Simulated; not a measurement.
# Ag2Ga2Se4, PBE: a self-consistent calculation at fixed positions

Program: an electronic-structure code (development build), plane waves with its own PAW datasets. The cell is strained, with displaced atoms. It was generated, and needn't be a real material.

## Input

Lengths are in Å, energies in eV and positions fractional. Keys for the starting density, mixing and convergence are left out.

```yaml
crystal:
  lattice:
    - [0.019702, 5.686789, 0.01682]
    - [6.249675, 0.019702, 0.0454]
    - [3.09346, 2.837971, -5.475714]
  atoms:
    - { symbol: Ag, position: [0.991293, 0.00389, 0.99972] }
    - { symbol: Ag, position: [0.751594, 0.251788, 0.495446] }
    - { symbol: Ga, position: [0.513862, 0.488657, 0.989937] }
    - { symbol: Ga, position: [0.249982, 0.753244, 0.502003] }
    - { symbol: Se, position: [0.355908, 0.397494, 0.761063] }
    - { symbol: Se, position: [0.597349, 0.115206, 0.253603] }
    - { symbol: Se, position: [0.858038, 0.846396, 0.750897] }
    - { symbol: Se, position: [0.169568, 0.619344, 0.241274] }
kpoints:
  mp_grid: { grid: [4, 4, 3], shift: [0.5, 0.5, 0.0] }
magnetization:
  spin_polarized: false
scf:
  occupations: { method: fermi_dirac, width: 0.0436 }
  lower_state_search: "off"
hamiltonian:
  pseudopotentials: { kind: paw }
  xc: pbe
basis:
  ecutwfc: 420
```

## Result

- Free energy: -44626.7995 eV per cell, -5578.3499 eV per atom (its zero depends on the PAW datasets)
- Energy extrapolated to zero smearing: -44626.7995 eV per cell
- Valence electrons: 128
- k-points at the start of the run: 24
- Spin: not polarised

Electrons near each atom are the smooth valence density's integral over a sphere (radii in Å: Ag 1.40, Ga 1.40, Se 1.40). The spheres may overlap, only waves up to 11 Å⁻¹ are summed, and the values aren't ionic charges.

| Atom | Electrons |
|---|---|
| Ag 1 | 18.08 |
| Ag 2 | 18.06 |
| Ga 3 | 12.18 |
| Ga 4 | 12.10 |
| Se 5 | 15.14 |
| Se 6 | 15.15 |
| Se 7 | 15.11 |
| Se 8 | 15.08 |

Long-wave Fourier components of the smooth valence density, as the integral over the cell of the density times exp(-iG·r), in electrons:

| h k l | d, Å | Re | Im |
|---|---|---|---|
| 0 0 1 | 5.506 | 1.49 | 0.37 |
| 0 1 0 | 5.470 | 2.36 | -3.11 |
| 0 1 1 | 5.401 | 0.33 | 0.19 |
| 1 0 0 | 5.064 | 0.91 | 2.76 |
| 1 0 1 | 5.041 | 1.63 | -0.77 |
| 1 1 1 | 4.220 | 0.02 | -0.91 |
| 1 -1 0 | 4.192 | 0.07 | 4.28 |
| 1 1 0 | 3.372 | 43.5 | 45.4 |
| 1 -1 1 | 3.345 | 46.8 | 46.5 |
| 1 1 2 | 3.327 | 47.9 | -43.9 |
| 1 -1 -1 | 3.326 | 46.1 | -45.9 |
| 0 1 -1 | 3.186 | 5.48 | 6.49 |
| 0 1 2 | 3.145 | 9.36 | -8.61 |
| 0 2 1 | 3.124 | 1.04 | -1.70 |

This state isn't known to be the ground state.
